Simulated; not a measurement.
# Na2Li2Co2O8, PBE +U: a self-consistent calculation at fixed positions

Program: an electronic-structure code (development build), plane waves with its own PAW datasets. The cell is a known structure type with other elements put in, at an estimated volume. It was generated, and needn't be a real material.

## Input

Lengths are in Å, energies in eV and positions fractional. Keys for the starting density, mixing and convergence are left out.

```yaml
crystal:
  lattice:
    - [4.97114323, 0.0, 0.0]
    - [-2.48557212, 4.30514009, 0.0]
    - [0.0, 0.0, 8.37360678]
  symmetry: { detect: false, time_reversal: true }
  atoms:
    - { symbol: Na, position: [0.0, 0.0, 0.0] }
    - { symbol: Na, position: [0.0, 0.0, 0.5] }
    - { symbol: Li, position: [0.3333, 0.6667, 0.183] }
    - { symbol: Li, position: [0.6667, 0.3333, 0.683] }
    - { symbol: Co, position: [0.3333, 0.6667, 0.7931], spin: 3.0 }
    - { symbol: Co, position: [0.6667, 0.3333, 0.2931], spin: 3.0 }
    - { symbol: O, position: [0.3333, 0.6667, 0.9706] }
    - { symbol: O, position: [0.6667, 0.3333, 0.4706] }
    - { symbol: O, position: [0.3951, 0.3567, 0.2357] }
    - { symbol: O, position: [0.6433, 0.0384, 0.2357] }
    - { symbol: O, position: [0.9616, 0.6049, 0.2357] }
    - { symbol: O, position: [0.3567, 0.3951, 0.7357] }
    - { symbol: O, position: [0.0384, 0.6433, 0.7357] }
    - { symbol: O, position: [0.6049, 0.9616, 0.7357] }
kpoints:
  mp_grid: { grid: [4, 4, 2], shift: [0.0, 0.0, 0.5] }
magnetization:
  spin_polarized: true
scf:
  occupations: { method: gaussian, width: 0.2196 }
  lower_state_search: "off"
hamiltonian:
  pseudopotentials: { kind: paw }
  xc: pbe
  hubbard:
    projectors: all-electron-ortho-atomic
    sites: [{ l: d, u_eff: 5.88, site: 4 }, { l: d, u_eff: 5.88, site: 5 }]
basis:
  ecutwfc: 420
```

## Result

- Free energy: -18152.2943 eV per cell, -1296.5925 eV per atom (its zero depends on the PAW datasets)
- Energy extrapolated to zero smearing: -18152.2817 eV per cell
- Valence electrons: 106
- k-points at the start of the run: 16
- Spin: collinear
- Total spin moment of the cell: about 2.0 μB

Electrons near each atom are the smooth valence density's integral over a sphere (radii in Å: Na 1.40, Li 1.40, Co 1.39, O 0.95). The spheres may overlap, only waves up to 11 Å⁻¹ are summed, and the values aren't ionic charges. The spin moments are the program's own, from other spheres that don't overlap.

| Atom | Electrons | Spin moment, μB |
|---|---|---|
| Na 1 | 8.12 | 0.00 |
| Na 2 | 8.12 | 0.00 |
| Li 3 | 5.11 | 0.00 |
| Li 4 | 5.11 | 0.00 |
| Co 5 | 22.75 | 0.45 |
| Co 6 | 22.75 | 0.45 |
| O 7 | 5.92 | 0.08 |
| O 8 | 5.92 | 0.08 |
| O 9 | 5.92 | 0.08 |
| O 10 | 5.92 | 0.08 |
| O 11 | 5.92 | 0.07 |
| O 12 | 5.92 | 0.08 |
| O 13 | 5.92 | 0.08 |
| O 14 | 5.92 | 0.07 |

Long-wave Fourier components of the smooth valence density, as its integral over the cell times exp(-iG·r), in electrons:

| h k l | d, Å | Re | Im |
|---|---|---|---|
| 0 1 0 | 4.305 | -11.4 | -0.04 |
| 1 -1 0 | 4.305 | -11.4 | 0.00 |
| 1 0 0 | 4.305 | -11.4 | -0.04 |
| 0 0 2 | 4.187 | -33.4 | 9.24 |
| 0 1 1 | 3.829 | -25.1 | 16.1 |
| 0 1 -1 | 3.829 | 25.1 | 16.1 |
| 1 -1 1 | 3.829 | -25.1 | 16.1 |
| 1 -1 -1 | 3.829 | 25.1 | 16.1 |
| 1 0 1 | 3.829 | 25.1 | -16.1 |
| 1 0 -1 | 3.829 | -25.1 | -16.1 |
| 0 1 2 | 3.002 | 24.7 | -5.87 |
| 0 1 -2 | 3.002 | 24.7 | 5.84 |
| 1 -1 2 | 3.002 | 24.7 | -5.80 |
| 1 -1 -2 | 3.002 | 24.7 | 5.80 |

This state isn't known to be the ground state.
